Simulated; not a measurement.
# Pb2YIO4, r2SCAN: a self-consistent calculation at fixed positions

Program: an electronic-structure code (development build), plane waves with its own PAW datasets. The cell is a known structure type with other elements put in, at an estimated volume. It was generated, and needn't be a real material.

## Input

Lengths are in Å, energies in eV and positions fractional. Keys for the starting density, mixing and convergence are left out.

```yaml
crystal:
  lattice:
    - [3.878055, 0.0, 0.0]
    - [0.0, 3.878055, 0.0]
    - [0.0, 0.0, 9.413069]
  atoms:
    - { symbol: Pb, position: [0.5, 0.5, 0.7374] }
    - { symbol: Pb, position: [0.5, 0.5, 0.2626] }
    - { symbol: "Y", position: [0.0, 0.0, 0.0] }
    - { symbol: I, position: [0.0, 0.0, 0.5] }
    - { symbol: O, position: [0.5, 0.0, 0.852] }
    - { symbol: O, position: [0.0, 0.5, 0.852] }
    - { symbol: O, position: [0.5, 0.0, 0.148] }
    - { symbol: O, position: [0.0, 0.5, 0.148] }
kpoints:
  mp_grid: { grid: [5, 5, 2], shift: [0.5, 0.5, 0.0] }
magnetization:
  spin_polarized: false
scf:
  occupations: { method: fermi_dirac, width: 0.1262 }
  lower_state_search: "off"
hamiltonian:
  pseudopotentials: { kind: paw }
  xc: r2scan
basis:
  ecutwfc: 500
```

## Result

- Free energy: -37507.7050 eV per cell, -4688.4631 eV per atom (its zero depends on the PAW datasets)
- Energy extrapolated to zero smearing: -37507.6442 eV per cell
- Valence electrons: 80
- k-points at the start of the run: 12
- Spin: not polarised

Electrons near each atom are the smooth valence density's integral over a sphere (radii in Å: Pb 1.40, Y 1.40, I 1.40, O 0.95). The spheres may overlap, only waves up to 11 Å⁻¹ are summed, and the values aren't ionic charges.

| Atom | Electrons |
|---|---|
| Pb 1 | 12.01 |
| Pb 2 | 12.01 |
| Y 3 | 8.86 |
| I 4 | 15.07 |
| O 5 | 5.70 |
| O 6 | 5.70 |
| O 7 | 5.70 |
| O 8 | 5.70 |

Long-wave Fourier components of the smooth valence density, as its integral over the cell times exp(-iG·r), in electrons:

| h k l | d, Å | Re | Im |
|---|---|---|---|
| 0 0 1 | 9.413 | 5.97 | 0.00 |
| 0 0 2 | 4.707 | -5.62 | 0.00 |
| 0 1 0 | 3.878 | 0.49 | 0.00 |
| 1 0 0 | 3.878 | 0.49 | 0.00 |
| 0 1 1 | 3.586 | -3.79 | 0.00 |
| 0 1 -1 | 3.586 | -3.79 | 0.00 |
| 1 0 1 | 3.586 | -3.79 | 0.00 |
| 1 0 -1 | 3.586 | -3.79 | 0.00 |
| 0 0 3 | 3.138 | -18.7 | 0.00 |
| 0 1 2 | 2.993 | 30.0 | 0.00 |
| 0 1 -2 | 2.993 | 30.0 | 0.00 |
| 1 0 2 | 2.993 | 30.0 | 0.00 |
| 1 0 -2 | 2.993 | 30.0 | 0.00 |
| 1 1 0 | 2.742 | 10.5 | 0.00 |

This state isn't known to be the ground state.
